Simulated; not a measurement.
# Mn2O6Ni2, PBE +U: a self-consistent calculation at fixed positions

Program: an electronic-structure code (development build), plane waves with its own PAW datasets. The cell is a known structure type with other elements put in, at an estimated volume. It was generated, and needn't be a real material.

## Input

Lengths are in Å, energies in eV and positions fractional. Keys for the starting density, mixing and convergence are left out.

```yaml
crystal:
  lattice:
    - [4.91586926, 0.0, 0.0]
    - [-2.45793413, 4.25726914, 0.0]
    - [0.0, 0.0, 4.14922136]
  atoms:
    - { symbol: Mn, position: [0.3333, 0.6667, 0.75], spin: 4.5 }
    - { symbol: Mn, position: [0.6666, 0.3333, 0.25], spin: -4.5 }
    - { symbol: O, position: [0.158, 0.316, 0.25], spin: 0.0 }
    - { symbol: O, position: [0.842, 0.158, 0.75], spin: 0.0 }
    - { symbol: O, position: [0.684, 0.842, 0.25], spin: 0.0 }
    - { symbol: O, position: [0.842, 0.684, 0.75], spin: 0.0 }
    - { symbol: O, position: [0.158, 0.842, 0.25], spin: 0.0 }
    - { symbol: O, position: [0.316, 0.158, 0.75], spin: 0.0 }
    - { symbol: Ni, position: [0.0, 0.0, 0.0], spin: 2.0 }
    - { symbol: Ni, position: [0.0, 0.0, 0.5], spin: -2.0 }
kpoints:
  mp_grid: { grid: [4, 4, 4], shift: [0.0, 0.0, 0.0] }
magnetization:
  spin_polarized: true
scf:
  occupations: { method: cold, width: 0.0886 }
hamiltonian:
  pseudopotentials: { kind: paw }
  xc: pbe
  hubbard:
    projectors: all-electron-ortho-atomic
    sites: [{ species: Ni, l: d, u: 5.99, j: 0.64 }]
basis:
  ecutwfc: 420
```

## Result

- Free energy: -22862.2771 eV per cell, -2286.2277 eV per atom (its zero depends on the PAW datasets)
- Energy extrapolated to zero smearing: -22862.2771 eV per cell
- Valence electrons: 102
- k-points at the start of the run: 36
- Spin: collinear
- Total spin moment of the cell: about 0.0 μB

Electrons near each atom are the smooth valence density's integral over a sphere (radii in Å: Mn 1.40, O 0.95, Ni 1.38). The spheres may overlap, only waves up to 11 Å⁻¹ are summed, and the values aren't ionic charges. The spin moments are the program's own, from other spheres that don't overlap.

| Atom | Electrons | Spin moment, μB |
|---|---|---|
| Mn 1 | 13.64 | 4.39 |
| Mn 2 | 13.64 | -4.39 |
| O 3 | 5.87 | -0.04 |
| O 4 | 5.87 | 0.04 |
| O 5 | 5.87 | -0.04 |
| O 6 | 5.87 | 0.04 |
| O 7 | 5.87 | -0.04 |
| O 8 | 5.87 | 0.04 |
| Ni 9 | 22.44 | 0.00 |
| Ni 10 | 22.44 | 0.00 |

Long-wave Fourier components of the smooth valence density, as its integral over the cell times exp(-iG·r), in electrons:

| h k l | d, Å | Re | Im |
|---|---|---|---|
| 0 1 0 | 4.257 | 25.6 | 0.00 |
| 1 0 0 | 4.257 | 25.6 | 0.00 |
| 1 -1 0 | 4.257 | 25.6 | 0.00 |
| 0 1 1 | 2.971 | -10.9 | 0.00 |
| 0 1 -1 | 2.971 | 10.9 | 0.00 |
| 1 0 1 | 2.971 | 10.9 | 0.01 |
| 1 0 -1 | 2.971 | -10.9 | -0.01 |
| 1 -1 1 | 2.971 | -10.9 | -0.01 |
| 1 -1 -1 | 2.971 | 10.9 | 0.01 |
| 1 1 0 | 2.458 | 34.6 | 0.01 |
| 1 -2 0 | 2.458 | 34.6 | 0.01 |
| 2 -1 0 | 2.458 | 34.6 | 0.01 |
| 0 2 0 | 2.129 | 4.20 | 0.00 |
| 2 0 0 | 2.129 | 4.20 | -0.01 |

This state isn't known to be the ground state.
